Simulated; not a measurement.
# LuB6, PBE: a self-consistent calculation at fixed positions

Program: an electronic-structure code (development build), plane waves with its own PAW datasets. The cell is a known structure type with other elements put in, then strained and with its atoms displaced. It was generated, and needn't be a real material.

## Input

Lengths are in Å, energies in eV and positions fractional. Keys for the starting density, mixing and convergence are left out.

```yaml
crystal:
  lattice:
    - [4.067692, 6.1e-05, -0.006619]
    - [6.1e-05, 4.093217, -0.00556]
    - [-0.006619, -0.00556, 4.086728]
  atoms:
    - { symbol: Lu, position: [0.007009, 0.996352, 0.0126] }
    - { symbol: B, position: [0.197212, 0.483701, 0.504588] }
    - { symbol: B, position: [0.49914, 0.19133, 0.504526] }
    - { symbol: B, position: [0.793119, 0.511585, 0.493033] }
    - { symbol: B, position: [0.507006, 0.788424, 0.519189] }
    - { symbol: B, position: [0.528255, 0.499649, 0.223058] }
    - { symbol: B, position: [0.474092, 0.514609, 0.813854] }
kpoints:
  mp_grid: { grid: [5, 5, 5], shift: [0.5, 0.5, 0.5] }
magnetization:
  spin_polarized: false
scf:
  occupations: { method: fermi_dirac }
  lower_state_search: "off"
hamiltonian:
  pseudopotentials: { kind: paw }
  xc: pbe
basis:
  ecutwfc: 420
```

## Result

- Free energy: -15669.2611 eV per cell, -2238.4659 eV per atom (its zero depends on the PAW datasets)
- Energy extrapolated to zero smearing: -15669.2422 eV per cell
- Valence electrons: 43
- k-points at the start of the run: 63
- Spin: not polarised

Electrons near each atom are the smooth valence density's integral over a sphere (radii in Å: Lu 1.40, B 1.15). The spheres may overlap, only waves up to 11 Å⁻¹ are summed, and the values aren't ionic charges.

| Atom | Electrons |
|---|---|
| Lu 1 | 22.67 |
| B 2 | 3.65 |
| B 3 | 3.59 |
| B 4 | 3.85 |
| B 5 | 3.84 |
| B 6 | 3.85 |
| B 7 | 3.59 |

Long-wave Fourier components of the smooth valence density, as the integral over the cell of the density times exp(-iG·r), in electrons:

| h k l | d, Å | Re | Im |
|---|---|---|---|
| 0 1 0 | 4.093 | 12.9 | 0.67 |
| 0 0 1 | 4.087 | 12.8 | -1.44 |
| 1 0 0 | 4.068 | 12.9 | -0.72 |
| 0 1 -1 | 2.896 | 18.0 | 1.53 |
| 0 1 1 | 2.888 | 17.6 | -0.71 |
| 1 0 -1 | 2.888 | 17.3 | 0.55 |
| 1 1 0 | 2.885 | 17.5 | -0.64 |
| 1 -1 0 | 2.885 | 18.0 | -0.97 |
| 1 0 1 | 2.878 | 18.2 | -2.30 |
| 1 1 -1 | 2.362 | 16.6 | 1.06 |
| 1 -1 -1 | 2.357 | 16.5 | 0.34 |
| 1 -1 1 | 2.357 | 15.2 | -2.22 |
| 1 1 1 | 2.352 | 16.1 | -1.47 |
| 0 2 0 | 2.047 | 14.3 | 0.36 |

This state isn't known to be the ground state.
